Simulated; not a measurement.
# Ti5Se8Tl, PBE: a self-consistent calculation at fixed positions

Program: an electronic-structure code (development build), plane waves with its own PAW datasets. The cell matches entry 1536709 of the Crystallography Open Database, at 1.020 times its volume per atom.

## Input

Lengths are in Å, energies in eV and positions fractional. Keys for the starting density, mixing and convergence are left out.

```yaml
crystal:
  lattice:
    - [0.0, 3.606856, 0.0]
    - [9.447941, -1.803428, 0.0]
    - [2.237652, 0.0, -8.888785]
  atoms:
    - { symbol: Ti, position: [0.154, 0.308, 0.5061] }
    - { symbol: Ti, position: [0.846, 0.692, 0.4939] }
    - { symbol: Ti, position: [0.7919, 0.5838, 0.849] }
    - { symbol: Ti, position: [0.2081, 0.4162, 0.151] }
    - { symbol: Se, position: [0.6606, 0.3212, 0.9993] }
    - { symbol: Se, position: [0.3394, 0.6788, 0.0007] }
    - { symbol: Se, position: [0.9268, 0.8536, 0.6767] }
    - { symbol: Se, position: [0.0732, 0.1464, 0.3233] }
    - { symbol: Ti, position: [0.5, 0.0, 0.5] }
    - { symbol: Se, position: [0.2584, 0.5168, 0.6618] }
    - { symbol: Se, position: [0.7416, 0.4832, 0.3382] }
    - { symbol: Se, position: [0.586, 0.172, 0.6838] }
    - { symbol: Se, position: [0.414, 0.828, 0.3162] }
    - { symbol: Tl, position: [0.0, 0.0, 0.0] }
kpoints:
  mp_grid: { grid: [5, 2, 2], shift: [0.5, 0.5, 0.5] }
magnetization:
  spin_polarized: false
scf:
  occupations: { method: fermi_dirac }
  lower_state_search: "off"
hamiltonian:
  pseudopotentials: { kind: paw }
  xc: pbe
basis:
  ecutwfc: 420
```

## Result

- Free energy: -67710.8692 eV per cell, -4836.4907 eV per atom (its zero depends on the PAW datasets)
- Energy extrapolated to zero smearing: -67710.6954 eV per cell
- Valence electrons: 201
- k-points at the start of the run: 10
- Spin: not polarised

Electrons near each atom are the smooth valence density's integral over a sphere (radii in Å: Ti 1.40, Se 1.40, Tl 1.40). The spheres may overlap, only waves up to 11 Å⁻¹ are summed, and the values aren't ionic charges.

| Atom | Electrons |
|---|---|
| Ti 1 | 10.92 |
| Ti 2 | 10.92 |
| Ti 3 | 10.93 |
| Ti 4 | 10.93 |
| Se 5 | 15.09 |
| Se 6 | 15.09 |
| Se 7 | 15.15 |
| Se 8 | 15.15 |
| Ti 9 | 10.96 |
| Se 10 | 15.15 |
| Se 11 | 15.15 |
| Se 12 | 15.09 |
| Se 13 | 15.09 |
| Tl 14 | 11.09 |

Long-wave Fourier components of the smooth valence density, as its integral over the cell times exp(-iG·r), in electrons:

| h k l | d, Å | Re | Im |
|---|---|---|---|
| 0 1 0 | 9.162 | -14.9 | 0.00 |
| 0 0 1 | 8.889 | -19.9 | 0.00 |
| 0 1 1 | 7.338 | -21.4 | 0.00 |
| 0 1 -1 | 5.720 | -5.89 | 0.00 |
| 0 2 0 | 4.581 | 1.49 | 0.00 |
| 0 2 1 | 4.549 | 12.9 | 0.00 |
| 0 1 2 | 4.448 | -8.53 | 0.00 |
| 0 0 2 | 4.444 | 11.9 | 0.00 |
| 0 2 -1 | 3.719 | -15.3 | 0.00 |
| 0 2 2 | 3.669 | 2.23 | 0.00 |
| 0 1 -2 | 3.663 | 5.90 | 0.00 |
| 1 0 0 | 3.539 | 0.20 | 0.00 |
| 1 -1 0 | 3.539 | 0.20 | 0.00 |
| 1 0 1 | 3.342 | -16.3 | 0.00 |

This state isn't known to be the ground state.
